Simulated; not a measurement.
# CrSe2Li, PBE: a self-consistent calculation at fixed positions

Program: an electronic-structure code (development build), plane waves with its own PAW datasets. The cell is a known structure type with other elements put in, then strained and with its atoms displaced. It was generated, and needn't be a real material.

## Input

Lengths are in Å, energies in eV and positions fractional. Keys for the starting density, mixing and convergence are left out.

```yaml
crystal:
  lattice:
    - [1.847177, 3.208893, -0.002405]
    - [-1.849551, 3.210264, -0.000675]
    - [-0.003014, -0.003097, 6.438547]
  atoms:
    - { symbol: Cr, position: [0.086437, 0.944072, 0.025163] }
    - { symbol: Se, position: [0.260187, 0.377818, 0.21261] }
    - { symbol: Se, position: [0.649854, 0.707799, 0.757139] }
    - { symbol: Li, position: [0.012326, 0.033649, 0.488319] }
kpoints:
  mp_grid: { grid: [6, 6, 3], shift: [0.5, 0.0, 0.5] }
magnetization:
  spin_polarized: false
scf:
  occupations: { method: fermi_dirac }
  lower_state_search: "off"
hamiltonian:
  pseudopotentials: { kind: paw }
  xc: pbe
basis:
  ecutwfc: 420
```

## Result

- Free energy: -14522.0092 eV per cell, -3630.5023 eV per atom (its zero depends on the PAW datasets)
- Energy extrapolated to zero smearing: -14521.9160 eV per cell
- Valence electrons: 49
- k-points at the start of the run: 54
- Spin: not polarised

Electrons near each atom are the smooth valence density's integral over a sphere (radii in Å: Cr 1.40, Se 1.40, Li 1.40). The spheres may overlap, only waves up to 11 Å⁻¹ are summed, and the values aren't ionic charges.

| Atom | Electrons |
|---|---|
| Cr 1 | 13.41 |
| Se 2 | 15.27 |
| Se 3 | 14.98 |
| Li 4 | 2.62 |

Long-wave Fourier components of the smooth valence density, as its integral over the cell times exp(-iG·r), in electrons:

| h k l | d, Å | Re | Im |
|---|---|---|---|
| 0 0 1 | 6.439 | 14.0 | -1.75 |
| 0 0 2 | 3.219 | -10.4 | -6.94 |
| 1 1 0 | 3.210 | -3.07 | -2.61 |
| 0 1 0 | 3.204 | -0.14 | 6.05 |
| 1 0 0 | 3.203 | 2.82 | -7.43 |
| 1 1 -1 | 2.874 | -10.5 | 1.81 |
| 1 1 1 | 2.871 | 20.9 | -1.19 |
| 0 1 1 | 2.869 | -12.1 | 5.42 |
| 1 0 -1 | 2.869 | 25.0 | 0.32 |
| 0 1 -1 | 2.868 | 21.6 | -0.88 |
| 1 0 1 | 2.866 | -14.1 | -13.6 |
| 1 1 -2 | 2.274 | 15.7 | -0.96 |
| 1 0 -2 | 2.272 | 19.1 | -1.06 |
| 1 1 2 | 2.272 | 22.2 | -0.98 |

This state isn't known to be the ground state.
